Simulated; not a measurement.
# Sr2F2Bi2S4, a composed functional: a self-consistent calculation at fixed positions

Program: an electronic-structure code (development build), plane waves with its own PAW datasets. The cell is disordered. It was generated, and needn't be a real material.

## Input

Lengths are in Å, energies in eV and positions fractional. Keys for the starting density, mixing and convergence are left out.

```yaml
crystal:
  lattice:
    - [6.046255, 1.305656, -0.059513]
    - [-1.755829, 7.163866, 0.506141]
    - [0.918758, -0.390231, 5.735551]
  atoms:
    - { symbol: Sr, position: [0.089561, 0.242827, 0.910647] }
    - { symbol: Sr, position: [0.820186, 0.973341, 0.43268] }
    - { symbol: F, position: [0.846311, 0.420699, 0.314682] }
    - { symbol: F, position: [0.162462, 0.565223, 0.243436] }
    - { symbol: Bi, position: [0.381946, 0.602807, 0.617237] }
    - { symbol: Bi, position: [0.61084, 0.618357, 0.087758] }
    - { symbol: S, position: [0.458008, 0.938378, 0.879738] }
    - { symbol: S, position: [0.609174, 0.298371, 0.774087] }
    - { symbol: S, position: [0.329868, 0.902963, 0.319716] }
    - { symbol: S, position: [0.900851, 0.578159, 0.649827] }
kpoints:
  mp_grid: { grid: [3, 3, 3], shift: [0.5, 0.0, 0.5] }
magnetization:
  spin_polarized: false
scf:
  occupations: { method: fermi_dirac, width: 0.126 }
  lower_state_search: "off"
hamiltonian:
  pseudopotentials: { kind: paw }
  xc: { exchange: { rpbe: 0.41, slater: 0.59 }, correlation: pbe }
basis:
  ecutwfc: 420
```

## Result

- Free energy: -36338.1811 eV per cell, -3633.8181 eV per atom (its zero depends on the PAW datasets)
- Energy extrapolated to zero smearing: -36338.0657 eV per cell
- Valence electrons: 88
- k-points at the start of the run: 14
- Spin: not polarised

Electrons near each atom are the smooth valence density's integral over a sphere (radii in Å: Sr 1.40, F 0.96, Bi 1.40, S 1.32). The spheres may overlap, only waves up to 11 Å⁻¹ are summed, and the values aren't ionic charges.

| Atom | Electrons |
|---|---|
| Sr 1 | 7.92 |
| Sr 2 | 7.94 |
| F 3 | 6.59 |
| F 4 | 6.58 |
| Bi 5 | 12.66 |
| Bi 6 | 12.62 |
| S 7 | 5.07 |
| S 8 | 5.11 |
| S 9 | 5.10 |
| S 10 | 5.03 |

Long-wave Fourier components of the smooth valence density, as the integral over the cell of the density times exp(-iG·r), in electrons:

| h k l | d, Å | Re | Im |
|---|---|---|---|
| 0 1 0 | 7.387 | -20.9 | 11.9 |
| 1 0 0 | 6.131 | -8.67 | 2.60 |
| 0 0 1 | 5.769 | -2.19 | -2.36 |
| 1 -1 0 | 4.774 | -2.10 | 14.0 |
| 1 1 0 | 4.663 | 5.61 | -14.2 |
| 0 1 -1 | 4.618 | -7.64 | -7.70 |
| 1 0 1 | 4.503 | 0.19 | -6.93 |
| 0 1 1 | 4.479 | 5.64 | -3.25 |
| 1 0 -1 | 3.953 | -9.01 | 7.24 |
| 1 -1 1 | 3.919 | 6.61 | 0.90 |
| 1 1 1 | 3.775 | -12.9 | -12.0 |
| 0 2 0 | 3.693 | 13.1 | -11.6 |
| 1 1 -1 | 3.494 | -5.53 | -16.7 |
| 1 -1 -1 | 3.477 | 9.25 | -7.71 |

This state isn't known to be the ground state.
